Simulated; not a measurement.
# K2NaF6Sc, r2SCAN: a self-consistent calculation at fixed positions

Program: an electronic-structure code (development build), plane waves with its own PAW datasets. The cell is a known structure type with other elements put in, then strained and with its atoms displaced. It was generated, and needn't be a real material.

## Input

Lengths are in Å, energies in eV and positions fractional. Keys for the starting density, mixing and convergence are left out.

```yaml
crystal:
  lattice:
    - [0.022055, 4.1755, 4.140441]
    - [4.572601, -0.126141, 4.288637]
    - [4.480764, 4.23186, -0.034304]
  atoms:
    - { symbol: K, position: [0.258122, 0.230525, 0.227348] }
    - { symbol: K, position: [0.74922, 0.764951, 0.747737] }
    - { symbol: Na, position: [0.510101, 0.512619, 0.496115] }
    - { symbol: F, position: [0.735503, 0.239129, 0.262444] }
    - { symbol: F, position: [0.258131, 0.752457, 0.22246] }
    - { symbol: F, position: [0.221469, 0.755425, 0.764104] }
    - { symbol: F, position: [0.756411, 0.226651, 0.769179] }
    - { symbol: F, position: [0.228317, 0.218391, 0.789349] }
    - { symbol: F, position: [0.78453, 0.745721, 0.248344] }
    - { symbol: Sc, position: [0.999332, 0.025406, 0.991509] }
kpoints:
  mp_grid: { grid: [4, 4, 4], shift: [0.0, 0.0, 0.5] }
magnetization:
  spin_polarized: false
scf:
  occupations: { method: fermi_dirac }
  lower_state_search: "off"
hamiltonian:
  pseudopotentials: { kind: paw }
  xc: r2scan
basis:
  ecutwfc: 500
```

## Result

- Free energy: -11590.0758 eV per cell, -1159.0076 eV per atom (its zero depends on the PAW datasets)
- Energy extrapolated to zero smearing: -11590.0758 eV per cell
- Valence electrons: 80
- k-points at the start of the run: 32
- Spin: not polarised

Electrons near each atom are the smooth valence density's integral over a sphere (radii in Å: K 1.40, Na 1.40, F 0.96, Sc 1.40). The spheres may overlap, only waves up to 11 Å⁻¹ are summed, and the values aren't ionic charges.

| Atom | Electrons |
|---|---|
| K 1 | 7.79 |
| K 2 | 7.79 |
| Na 3 | 8.47 |
| F 4 | 6.71 |
| F 5 | 6.73 |
| F 6 | 6.71 |
| F 7 | 6.75 |
| F 8 | 6.81 |
| F 9 | 6.74 |
| Sc 10 | 10.23 |

Long-wave Fourier components of the smooth valence density, as its integral over the cell times exp(-iG·r), in electrons:

| h k l | d, Å | Re | Im |
|---|---|---|---|
| 0 1 0 | 5.146 | 4.95 | -0.33 |
| 0 0 1 | 5.007 | 5.15 | 0.06 |
| 1 1 1 | 4.944 | 1.30 | -0.03 |
| 1 0 0 | 4.911 | 2.99 | 0.56 |
| 0 1 1 | 4.514 | 15.4 | -0.49 |
| 1 0 1 | 4.263 | 15.1 | -1.67 |
| 1 1 0 | 4.228 | 15.3 | -0.83 |
| 1 2 1 | 3.126 | 11.9 | -2.61 |
| 1 -1 0 | 3.123 | 12.1 | -1.02 |
| 1 1 2 | 3.076 | 11.9 | -1.94 |
| 0 1 -1 | 3.068 | 12.7 | -4.54 |
| 1 0 -1 | 3.047 | 12.6 | -6.02 |
| 2 1 1 | 2.940 | 11.8 | 1.80 |
| 0 2 1 | 2.734 | -3.84 | -0.81 |

This state isn't known to be the ground state.
